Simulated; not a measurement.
# Ca8In4, PBE: a self-consistent calculation at fixed positions

Program: an electronic-structure code (development build), plane waves with its own PAW datasets. The cell is a slab in vacuum. It was generated, and needn't be a real material.

## Input

Lengths are in Å, energies in eV and positions fractional. Keys for the starting density, mixing and convergence are left out.

```yaml
crystal:
  lattice:
    - [16.25956, 0.0, 0.0]
    - [-0.541951, -10.134303, 0.0]
    - [0.0, 0.0, 9.528526]
  atoms:
    - { symbol: Ca, position: [0.178354, 0.71672, 0.229614] }
    - { symbol: Ca, position: [0.412487, 0.206484, 0.098918] }
    - { symbol: Ca, position: [0.934602, 0.809528, 0.105916] }
    - { symbol: Ca, position: [0.628783, 0.28531, 0.253288] }
    - { symbol: In, position: [0.230793, 0.412127, 0.260337] }
    - { symbol: In, position: [0.325546, 0.897366, 0.053575] }
    - { symbol: In, position: [0.020795, 0.092959, 0.162245] }
    - { symbol: In, position: [0.53311, 0.620236, 0.123973] }
    - { symbol: Ca, position: [0.79235, 0.070311, 0.024199] }
    - { symbol: Ca, position: [0.333533, 0.579259, 0.069576] }
    - { symbol: Ca, position: [0.998353, 0.442781, 0.157748] }
    - { symbol: Ca, position: [0.566894, 0.935227, 0.182721] }
kpoints:
  mp_grid: { grid: [2, 2, 1], shift: [0.5, 0.0, 0.0] }
magnetization:
  spin_polarized: false
scf:
  occupations: { method: fermi_dirac }
  lower_state_search: "off"
hamiltonian:
  pseudopotentials: { kind: paw }
  xc: pbe
basis:
  ecutwfc: 420
```

## Result

- Free energy: -36915.8331 eV per cell, -3076.3194 eV per atom (its zero depends on the PAW datasets)
- Energy extrapolated to zero smearing: -36915.4683 eV per cell
- Valence electrons: 132
- k-points at the start of the run: 2
- Spin: not polarised

Electrons near each atom are the smooth valence density's integral over a sphere (radii in Å: Ca 1.40, In 1.40). The spheres may overlap, only waves up to 11 Å⁻¹ are summed, and the values aren't ionic charges.

| Atom | Electrons |
|---|---|
| Ca 1 | 8.33 |
| Ca 2 | 8.26 |
| Ca 3 | 8.30 |
| Ca 4 | 8.26 |
| In 5 | 11.35 |
| In 6 | 11.33 |
| In 7 | 11.30 |
| In 8 | 11.31 |
| Ca 9 | 8.25 |
| Ca 10 | 8.41 |
| Ca 11 | 8.24 |
| Ca 12 | 8.28 |

Long-wave Fourier components of the smooth valence density, as its integral over the cell times exp(-iG·r), in electrons:

| h k l | d, Å | Re | Im |
|---|---|---|---|
| 1 0 0 | 16.236 | -7.47 | -21.0 |
| 0 1 0 | 10.134 | 2.68 | 3.25 |
| 0 0 1 | 9.528 | 67.8 | -86.0 |
| 1 -1 0 | 8.811 | -5.30 | 20.4 |
| 1 1 0 | 8.398 | 14.5 | 13.1 |
| 1 0 1 | 8.218 | -22.4 | -5.66 |
| 1 0 -1 | 8.218 | 8.83 | -9.16 |
| 2 0 0 | 8.118 | 10.7 | 3.28 |
| 0 1 1 | 6.942 | 10.4 | 16.4 |
| 0 1 -1 | 6.942 | 14.2 | 3.61 |
| 2 -1 0 | 6.508 | 9.50 | 9.57 |
| 1 -1 1 | 6.469 | 12.6 | 12.6 |
| 1 -1 -1 | 6.469 | -13.0 | 7.17 |
| 1 1 1 | 6.300 | 21.8 | -6.53 |

This state isn't known to be the ground state.
